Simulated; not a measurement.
# ReBr6K2, PBE: a self-consistent calculation at fixed positions

Program: an electronic-structure code (development build), plane waves with its own PAW datasets. The cell is a slab in vacuum. It was generated, and needn't be a real material.

## Input

Lengths are in Å, energies in eV and positions fractional. Keys for the starting density, mixing and convergence are left out.

```yaml
crystal:
  lattice:
    - [7.282894, 0.0, 0.0]
    - [-3.384728, 6.142794, 0.0]
    - [0.0, 0.0, 19.02012732]
  atoms:
    - { symbol: Re, position: [0.83755, 0.167326, 0.50276242] }
    - { symbol: Br, position: [0.156402, 0.3234, 0.42162153] }
    - { symbol: Br, position: [0.9937, 0.492309, 0.57943424] }
    - { symbol: Br, position: [0.522834, 0.022667, 0.57851233] }
    - { symbol: Br, position: [0.678768, 0.84955, 0.42738202] }
    - { symbol: Br, position: [0.997668, 0.010014, 0.58000454] }
    - { symbol: Br, position: [0.674824, 0.326131, 0.42404789] }
    - { symbol: K, position: [0.498542, 0.503135, 0.58089911] }
    - { symbol: K, position: [0.169355, 0.834496, 0.4191009] }
kpoints:
  mp_grid: { grid: [3, 3, 1], shift: [0.0, 0.0, 0.0] }
magnetization:
  spin_polarized: false
scf:
  occupations: { method: fermi_dirac }
hamiltonian:
  pseudopotentials: { kind: paw }
  xc: pbe
basis:
  ecutwfc: 420
```

## Result

- Free energy: -30650.4779 eV per cell, -3405.6087 eV per atom (its zero depends on the PAW datasets)
- Energy extrapolated to zero smearing: -30650.3212 eV per cell
- Valence electrons: 75
- k-points at the start of the run: 5
- Spin: not polarised

Electrons near each atom are the smooth valence density's integral over a sphere (radii in Å: Re 1.40, Br 1.40, K 1.40). The spheres may overlap, only waves up to 11 Å⁻¹ are summed, and the values aren't ionic charges.

| Atom | Electrons |
|---|---|
| Re 1 | 13.64 |
| Br 2 | 6.11 |
| Br 3 | 6.14 |
| Br 4 | 6.14 |
| Br 5 | 6.17 |
| Br 6 | 6.15 |
| Br 7 | 6.13 |
| K 8 | 7.78 |
| K 9 | 7.78 |

Long-wave Fourier components of the smooth valence density, as the integral over the cell of the density times exp(-iG·r), in electrons:

| h k l | d, Å | Re | Im |
|---|---|---|---|
| 0 0 1 | 19.020 | -66.5 | 0.68 |
| 0 0 2 | 9.510 | 44.4 | -0.98 |
| 1 0 0 | 6.379 | 6.81 | 11.1 |
| 0 0 3 | 6.340 | -17.4 | 0.80 |
| 1 -1 0 | 6.149 | -5.97 | 10.8 |
| 0 1 0 | 6.143 | 6.46 | -11.6 |
| 1 0 1 | 6.048 | -8.00 | -12.5 |
| 1 0 -1 | 6.048 | -5.11 | -9.37 |
| 1 -1 1 | 5.851 | 4.68 | -9.17 |
| 1 -1 -1 | 5.851 | 7.02 | -12.2 |
| 0 1 1 | 5.846 | -5.20 | 9.61 |
| 0 1 -1 | 5.846 | -7.48 | 12.8 |
| 1 0 2 | 5.297 | 8.38 | 13.4 |
| 1 0 -2 | 5.297 | 3.50 | 7.86 |

This state isn't known to be the ground state.
